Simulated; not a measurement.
# Pd3S8P2, a composed functional: a self-consistent calculation at fixed positions

Program: an electronic-structure code (development build), plane waves with its own PAW datasets. The cell is a slab in vacuum. It was generated, and needn't be a real material.

## Input

Lengths are in Å, energies in eV and positions fractional. Keys for the starting density, mixing and convergence are left out.

```yaml
crystal:
  lattice:
    - [6.885481, 0.0, 0.0]
    - [3.53705, 5.917242, 0.0]
    - [0.0, 0.0, 23.17031793]
  atoms:
    - { symbol: Pd, position: [0.481809, 0.027503, 0.63315134] }
    - { symbol: Pd, position: [0.485636, 0.515613, 0.62794133] }
    - { symbol: Pd, position: [0.977855, 0.516982, 0.63130401] }
    - { symbol: S, position: [0.35218, 0.835933, 0.36684866] }
    - { symbol: S, position: [0.81486, 0.351823, 0.36854989] }
    - { symbol: S, position: [0.826722, 0.8215, 0.36825385] }
    - { symbol: S, position: [0.664152, 0.207513, 0.567869] }
    - { symbol: S, position: [0.175845, 0.181031, 0.57410326] }
    - { symbol: S, position: [0.115519, 0.687456, 0.56720197] }
    - { symbol: P, position: [0.675911, 0.675445, 0.411421] }
    - { symbol: P, position: [0.301832, 0.372185, 0.52985679] }
    - { symbol: S, position: [0.639523, 0.689448, 0.49862655] }
    - { symbol: S, position: [0.337915, 0.388371, 0.44816493] }
kpoints:
  mp_grid: { grid: [3, 3, 1], shift: [0.0, 0.0, 0.0] }
magnetization:
  spin_polarized: false
scf:
  occupations: { method: fermi_dirac, width: 0.024 }
  lower_state_search: "off"
hamiltonian:
  pseudopotentials: { kind: paw }
  xc: { exchange: { b88: 0.19, pbe: 0.81 }, correlation: vwn5 }
efield:
  axis: 3
  dipole_correction: true
basis:
  ecutwfc: 420
```

## Result

- Free energy: -29982.8917 eV per cell, -2306.3763 eV per atom (its zero depends on the PAW datasets)
- Energy extrapolated to zero smearing: -29982.8768 eV per cell
- Valence electrons: 112
- k-points at the start of the run: 5
- Spin: not polarised

Electrons near each atom are the smooth valence density's integral over a sphere (radii in Å: Pd 1.40, S 1.32, P 1.39). The spheres may overlap, only waves up to 11 Å⁻¹ are summed, and the values aren't ionic charges.

| Atom | Electrons |
|---|---|
| Pd 1 | 17.12 |
| Pd 2 | 17.11 |
| Pd 3 | 17.13 |
| S 4 | 5.06 |
| S 5 | 5.08 |
| S 6 | 5.20 |
| S 7 | 5.24 |
| S 8 | 5.43 |
| S 9 | 5.41 |
| P 10 | 5.29 |
| P 11 | 5.37 |
| S 12 | 5.32 |
| S 13 | 5.44 |

Long-wave Fourier components of the smooth valence density, as its integral over the cell times exp(-iG·r), in electrons:

| h k l | d, Å | Re | Im |
|---|---|---|---|
| 0 0 1 | 23.170 | -85.0 | 29.9 |
| 0 0 2 | 11.585 | 22.2 | -42.1 |
| 0 0 3 | 7.723 | 36.1 | 30.6 |
| 1 1 0 | 5.992 | -19.6 | 0.67 |
| 0 1 0 | 5.917 | -22.7 | 2.48 |
| 1 0 0 | 5.910 | -19.9 | -0.21 |
| 1 1 1 | 5.802 | 8.09 | -13.0 |
| 1 1 -1 | 5.802 | 20.2 | 9.22 |
| 0 0 4 | 5.793 | -56.9 | -4.43 |
| 0 1 1 | 5.733 | 24.3 | -11.4 |
| 0 1 -1 | 5.733 | 11.5 | 9.20 |
| 1 0 1 | 5.727 | 21.9 | -8.27 |
| 1 0 -1 | 5.727 | 8.18 | 10.7 |
| 1 1 2 | 5.323 | 6.96 | 18.1 |

This state isn't known to be the ground state.
